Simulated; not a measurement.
# Sn2ZnNa6, r2SCAN0: a self-consistent calculation at fixed positions

Program: an electronic-structure code (development build), plane waves with its own PAW datasets. The cell is strained, with displaced atoms. It was generated, and needn't be a real material.

## Input

Lengths are in Å, energies in eV and positions fractional. Keys for the starting density, mixing and convergence are left out.

```yaml
crystal:
  lattice:
    - [0.039435, 5.231319, 0.020798]
    - [4.81106, -2.579358, -0.049568]
    - [1.325598, -0.025627, -9.001306]
  atoms:
    - { symbol: Sn, position: [0.148187, 0.294057, 0.752965] }
    - { symbol: Sn, position: [0.860749, 0.71598, 0.251296] }
    - { symbol: Zn, position: [0.995804, 0.998568, 0.007541] }
    - { symbol: Na, position: [0.472992, 0.942472, 0.720894] }
    - { symbol: Na, position: [0.530938, 0.060542, 0.281032] }
    - { symbol: Na, position: [0.290295, 0.589486, 0.069277] }
    - { symbol: Na, position: [0.70935, 0.419573, 0.925685] }
    - { symbol: Na, position: [0.16825, 0.342562, 0.412196] }
    - { symbol: Na, position: [0.833113, 0.64785, 0.590042] }
kpoints:
  mp_grid: { grid: [3, 3, 1], shift: [0, 0, 0] }
magnetization:
  spin_polarized: false
scf:
  occupations: { method: fermi_dirac }
hamiltonian:
  pseudopotentials: { kind: paw }
  xc: r2scan0
basis:
  ecutwfc: 500
```

## Result

The hybrid ran on the mesh above. Its free energy and density were then corrected to a 4×4×2 mesh, by adding the change that an r2SCAN run showed between the two meshes.

- Free energy: -24333.2713 eV per cell, -2703.6968 eV per atom (its zero depends on the PAW datasets)
- Valence electrons: 94
- k-points at the start of the run: 5
- Spin: not polarised

Electrons near each atom are the smooth valence density's integral over a sphere (radii in Å: Sn 1.40, Zn 1.40, Na 1.40). The spheres may overlap, only waves up to 11 Å⁻¹ are summed, and the values aren't ionic charges.

| Atom | Electrons |
|---|---|
| Sn 1 | 12.36 |
| Sn 2 | 12.39 |
| Zn 3 | 11.32 |
| Na 4 | 8.31 |
| Na 5 | 8.31 |
| Na 6 | 8.31 |
| Na 7 | 8.31 |
| Na 8 | 8.26 |
| Na 9 | 8.27 |

Long-wave Fourier components of the smooth valence density, as its integral over the cell times exp(-iG·r), in electrons:

| h k l | d, Å | Re | Im |
|---|---|---|---|
| 0 0 1 | 8.990 | 9.27 | -0.17 |
| 0 1 0 | 4.773 | -3.04 | 0.24 |
| 1 0 0 | 4.619 | 12.5 | 0.03 |
| 1 -1 0 | 4.556 | 10.9 | -0.08 |
| 0 1 1 | 4.513 | 15.5 | -1.09 |
| 0 0 2 | 4.495 | -10.1 | 0.01 |
| 1 0 1 | 4.225 | 8.95 | -1.01 |
| 1 -1 -1 | 4.203 | 9.42 | 1.14 |
| 1 0 -1 | 4.000 | -2.75 | 0.90 |
| 0 1 -1 | 3.970 | -8.59 | 2.05 |
| 1 -1 1 | 3.938 | -2.12 | -0.09 |
| 0 1 2 | 3.557 | 8.38 | -0.74 |
| 1 -1 -2 | 3.337 | 10.9 | 0.53 |
| 1 0 2 | 3.335 | 11.0 | -0.98 |

This state isn't known to be the ground state.
